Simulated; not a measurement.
# Si16C15B, r2SCAN: a self-consistent calculation at fixed positions

Program: an electronic-structure code (development build), plane waves with its own PAW datasets. The cell is a slab in vacuum. It was generated, and needn't be a real material.

## Input

Lengths are in Å, energies in eV and positions fractional. Keys for the starting density, mixing and convergence are left out.

```yaml
crystal:
  lattice:
    - [12.39182231, 0.0, 0.0]
    - [-6.19591115, 10.73163292, 0.0]
    - [0.0, 0.0, 12.0]
  atoms:
    - { symbol: Si, position: [0.012649836, 0.006324918, 0.5] }
    - { symbol: Si, position: [0.0, 0.25, 0.5] }
    - { symbol: Si, position: [0.0, 0.5, 0.5] }
    - { symbol: Si, position: [0.0, 0.75, 0.5] }
    - { symbol: Si, position: [0.25, 0.0, 0.5] }
    - { symbol: Si, position: [0.25, 0.25, 0.5] }
    - { symbol: Si, position: [0.25, 0.5, 0.5] }
    - { symbol: Si, position: [0.25, 0.75, 0.5] }
    - { symbol: Si, position: [0.5, 0.0, 0.5] }
    - { symbol: Si, position: [0.5, 0.25, 0.5] }
    - { symbol: Si, position: [0.5, 0.5, 0.5] }
    - { symbol: Si, position: [0.5, 0.75, 0.5] }
    - { symbol: Si, position: [0.743675082, 0.006324918, 0.5] }
    - { symbol: Si, position: [0.75, 0.25, 0.5] }
    - { symbol: Si, position: [0.75, 0.5, 0.5] }
    - { symbol: Si, position: [0.743675082, 0.737350164, 0.5] }
    - { symbol: C, position: [0.083333333, 0.166666667, 0.5] }
    - { symbol: C, position: [0.083333333, 0.416666667, 0.5] }
    - { symbol: C, position: [0.083333333, 0.666666667, 0.5] }
    - { symbol: C, position: [0.083333333, 0.916666667, 0.5] }
    - { symbol: C, position: [0.333333333, 0.166666667, 0.5] }
    - { symbol: C, position: [0.333333333, 0.416666667, 0.5] }
    - { symbol: C, position: [0.333333333, 0.666666667, 0.5] }
    - { symbol: C, position: [0.333333333, 0.916666667, 0.5] }
    - { symbol: C, position: [0.583333333, 0.166666667, 0.5] }
    - { symbol: C, position: [0.583333333, 0.416666667, 0.5] }
    - { symbol: C, position: [0.583333333, 0.666666667, 0.5] }
    - { symbol: C, position: [0.583333333, 0.916666667, 0.5] }
    - { symbol: C, position: [0.833333333, 0.166666667, 0.5] }
    - { symbol: C, position: [0.833333333, 0.416666667, 0.5] }
    - { symbol: C, position: [0.833333333, 0.666666667, 0.5] }
    - { symbol: B, position: [0.833333333, 0.916666667, 0.5], spin: 1.0 }
kpoints:
  mp_grid: { grid: [2, 2, 1], shift: [0.0, 0.0, 0.0] }
magnetization:
  spin_polarized: true
scf:
  occupations: { method: fermi_dirac, width: 0.032 }
hamiltonian:
  pseudopotentials: { kind: paw }
  xc: r2scan
basis:
  ecutwfc: 500
```

## Result

- Free energy: -14146.1035 eV per cell, -442.0657 eV per atom (its zero depends on the PAW datasets)
- Energy extrapolated to zero smearing: -14146.1035 eV per cell
- Valence electrons: 127
- k-points at the start of the run: 2
- Spin: collinear
- Total spin moment of the cell: about 1.0 μB

Electrons near each atom are the smooth valence density's integral over a sphere (radii in Å: Si 1.40, C 1.06, B 1.15). The spheres may overlap, only waves up to 11 Å⁻¹ are summed, and the values aren't ionic charges. The spin moments are the program's own, from other spheres that don't overlap.

| Atom | Electrons | Spin moment, μB |
|---|---|---|
| Si 1 | 4.48 | 0.00 |
| Si 2 | 4.37 | 0.00 |
| Si 3 | 4.39 | 0.00 |
| Si 4 | 4.37 | 0.00 |
| Si 5 | 4.40 | 0.00 |
| Si 6 | 4.40 | 0.00 |
| Si 7 | 4.39 | 0.00 |
| Si 8 | 4.39 | 0.00 |
| Si 9 | 4.40 | 0.00 |
| Si 10 | 4.39 | 0.00 |
| Si 11 | 4.40 | 0.00 |
| Si 12 | 4.37 | 0.00 |
| Si 13 | 4.48 | 0.00 |
| Si 14 | 4.40 | 0.00 |
| Si 15 | 4.40 | 0.00 |
| Si 16 | 4.48 | 0.00 |
| C 17 | 4.28 | 0.01 |
| C 18 | 4.22 | 0.00 |
| C 19 | 4.22 | 0.00 |
| C 20 | 4.28 | 0.01 |
| C 21 | 4.22 | 0.01 |
| C 22 | 4.22 | 0.00 |
| C 23 | 4.22 | 0.00 |
| C 24 | 4.22 | 0.00 |
| C 25 | 4.22 | 0.01 |
| C 26 | 4.22 | 0.01 |
| C 27 | 4.28 | 0.01 |
| C 28 | 4.28 | 0.01 |
| C 29 | 4.28 | 0.01 |
| C 30 | 4.22 | 0.00 |
| C 31 | 4.28 | 0.01 |
| B 32 | 3.16 | 0.17 |

Long-wave Fourier components of the smooth valence density, as its integral over the cell times exp(-iG·r), in electrons:

| h k l | d, Å | Re | Im |
|---|---|---|---|
| 0 0 1 | 12.000 | -120 | 0.00 |
| 0 1 0 | 10.732 | -1.10 | -0.77 |
| 1 0 0 | 10.732 | -0.77 | -1.10 |
| 1 -1 0 | 10.732 | -1.10 | -0.77 |
| 0 1 1 | 7.999 | 1.07 | 0.74 |
| 0 1 -1 | 7.999 | 1.07 | 0.74 |
| 1 0 1 | 7.999 | 0.74 | 1.07 |
| 1 0 -1 | 7.999 | 0.74 | 1.07 |
| 1 -1 1 | 7.999 | 1.07 | 0.74 |
| 1 -1 -1 | 7.999 | 1.07 | 0.74 |
| 1 1 0 | 6.196 | 0.00 | -1.64 |
| 1 -2 0 | 6.196 | -1.64 | 0.00 |
| 2 -1 0 | 6.196 | 0.00 | -1.64 |
| 0 0 2 | 6.000 | 102 | 0.00 |

This state isn't known to be the ground state.
